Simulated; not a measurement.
# LaBAl2Ru2, r2SCAN: a self-consistent calculation at fixed positions

Program: an electronic-structure code (development build), plane waves with its own PAW datasets. The cell is strained, with displaced atoms. It was generated, and needn't be a real material.

## Input

Lengths are in Å, energies in eV and positions fractional. Keys for the starting density, mixing and convergence are left out.

```yaml
crystal:
  lattice:
    - [4.153302, 0.035852, 0.033088]
    - [0.035852, 4.167132, 0.08042]
    - [0.04449, 0.10813, 5.631271]
  atoms:
    - { symbol: La, position: [0.097163, 0.958378, 0.506069] }
    - { symbol: B, position: [0.952862, 0.001156, 0.04065] }
    - { symbol: Al, position: [0.559965, 0.547867, 0.254066] }
    - { symbol: Al, position: [0.478271, 0.462048, 0.729459] }
    - { symbol: Ru, position: [0.017674, 0.55232, 0.007591], spin: 2.0 }
    - { symbol: Ru, position: [0.52466, 0.949412, 0.990423], spin: 2.0 }
kpoints:
  mp_grid: { grid: [4, 4, 3], shift: [0.0, 0.0, 0.0] }
magnetization:
  spin_polarized: true
scf:
  occupations: { method: tetrahedron }
hamiltonian:
  pseudopotentials: { kind: paw }
  xc: r2scan
basis:
  ecutwfc: 500
```

## Result

- Free energy: -19284.5124 eV per cell, -3214.0854 eV per atom (its zero depends on the PAW datasets)
- Valence electrons: 52
- k-points at the start of the run: 26
- Spin: collinear, with every site's spin moment under 0.01 μB

Electrons near each atom are the smooth valence density's integral over a sphere (radii in Å: La 1.40, B 1.15, Al 1.40, Ru 1.40). The spheres may overlap, only waves up to 11 Å⁻¹ are summed, and the values aren't ionic charges.

| Atom | Electrons |
|---|---|
| La 1 | 8.31 |
| B 2 | 3.55 |
| Al 3 | 2.74 |
| Al 4 | 2.45 |
| Ru 5 | 15.68 |
| Ru 6 | 15.81 |

Long-wave Fourier components of the smooth valence density, as its integral over the cell times exp(-iG·r), in electrons:

| h k l | d, Å | Re | Im |
|---|---|---|---|
| 0 0 1 | 5.628 | 21.6 | -0.14 |
| 0 1 0 | 4.164 | 5.54 | 9.55 |
| 1 0 0 | 4.152 | 4.53 | -2.20 |
| 0 1 1 | 3.410 | -2.56 | 6.51 |
| 1 0 1 | 3.366 | -1.75 | 2.32 |
| 1 0 -1 | 3.317 | -2.63 | 5.13 |
| 0 1 -1 | 3.288 | -3.10 | 4.66 |
| 1 1 0 | 2.965 | -12.4 | 1.52 |
| 1 -1 0 | 2.916 | -13.0 | -0.20 |
| 0 0 2 | 2.814 | 21.8 | -0.77 |
| 1 1 1 | 2.666 | -18.1 | 3.47 |
| 1 -1 -1 | 2.606 | -16.5 | 4.82 |
| 1 1 -1 | 2.583 | -17.6 | 3.73 |
| 1 -1 1 | 2.572 | -16.5 | 4.30 |

This state isn't known to be the ground state.
